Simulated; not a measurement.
# Cd4Sb4Ca2, r2SCAN: a self-consistent calculation at fixed positions

Program: an electronic-structure code (development build), plane waves with its own PAW datasets. The cell is strained, with displaced atoms. It was generated, and needn't be a real material.

## Input

Lengths are in Å, energies in eV and positions fractional. Keys for the starting density, mixing and convergence are left out.

```yaml
crystal:
  lattice:
    - [6.760106, 3.809051, -0.015042]
    - [-2.359418, 3.992734, -0.096727]
    - [2.267086, 3.75691, 7.490315]
  atoms:
    - { symbol: Cd, position: [0.346339, 0.684573, 0.637965] }
    - { symbol: Cd, position: [0.851434, 0.173723, 0.634993] }
    - { symbol: Cd, position: [0.152428, 0.820389, 0.371469] }
    - { symbol: Cd, position: [0.641305, 0.308215, 0.368391] }
    - { symbol: Sb, position: [0.044393, 0.381558, 0.241714] }
    - { symbol: Sb, position: [0.540458, 0.869953, 0.245626] }
    - { symbol: Sb, position: [0.45712, 0.110302, 0.75952] }
    - { symbol: Sb, position: [0.95414, 0.634929, 0.76433] }
    - { symbol: Ca, position: [0.012433, 0.006711, 0.993617] }
    - { symbol: Ca, position: [0.501727, 0.492093, 0.004592] }
kpoints:
  mp_grid: { grid: [3, 4, 3], shift: [0.0, 0.0, 0.5] }
magnetization:
  spin_polarized: false
scf:
  occupations: { method: gaussian, width: 0.0113 }
  lower_state_search: "off"
hamiltonian:
  pseudopotentials: { kind: paw }
  xc: r2scan
basis:
  ecutwfc: 500
```

## Result

- Free energy: -62717.9998 eV per cell, -6271.8000 eV per atom (its zero depends on the PAW datasets)
- Energy extrapolated to zero smearing: -62717.9998 eV per cell
- Valence electrons: 160
- k-points at the start of the run: 19
- Spin: not polarised

Electrons near each atom are the smooth valence density's integral over a sphere (radii in Å: Cd 1.40, Sb 1.40, Ca 1.40). The spheres may overlap, only waves up to 11 Å⁻¹ are summed, and the values aren't ionic charges.

| Atom | Electrons |
|---|---|
| Cd 1 | 18.80 |
| Cd 2 | 18.77 |
| Cd 3 | 18.78 |
| Cd 4 | 18.78 |
| Sb 5 | 13.29 |
| Sb 6 | 13.33 |
| Sb 7 | 13.32 |
| Sb 8 | 13.32 |
| Ca 9 | 8.40 |
| Ca 10 | 8.39 |

Long-wave Fourier components of the smooth valence density, as its integral over the cell times exp(-iG·r), in electrons:

| h k l | d, Å | Re | Im |
|---|---|---|---|
| 0 0 1 | 7.541 | -29.0 | 1.03 |
| 1 0 0 | 6.911 | -0.72 | -1.78 |
| 1 0 1 | 6.886 | 0.29 | 1.89 |
| 0 1 0 | 4.482 | 2.83 | 1.22 |
| 0 1 1 | 4.378 | -3.75 | 1.78 |
| 1 0 -1 | 4.228 | 1.01 | -1.27 |
| 1 0 2 | 4.210 | 1.09 | -0.55 |
| 1 -1 0 | 4.015 | -39.1 | -0.44 |
| 1 1 1 | 3.942 | -40.8 | -0.63 |
| 2 0 1 | 3.879 | -38.5 | -1.29 |
| 0 0 2 | 3.771 | -35.2 | 1.89 |
| 1 -1 1 | 3.595 | 27.8 | -0.55 |
| 1 1 0 | 3.549 | 34.9 | 1.02 |
| 1 -1 -1 | 3.495 | 34.0 | -0.64 |

This state isn't known to be the ground state.
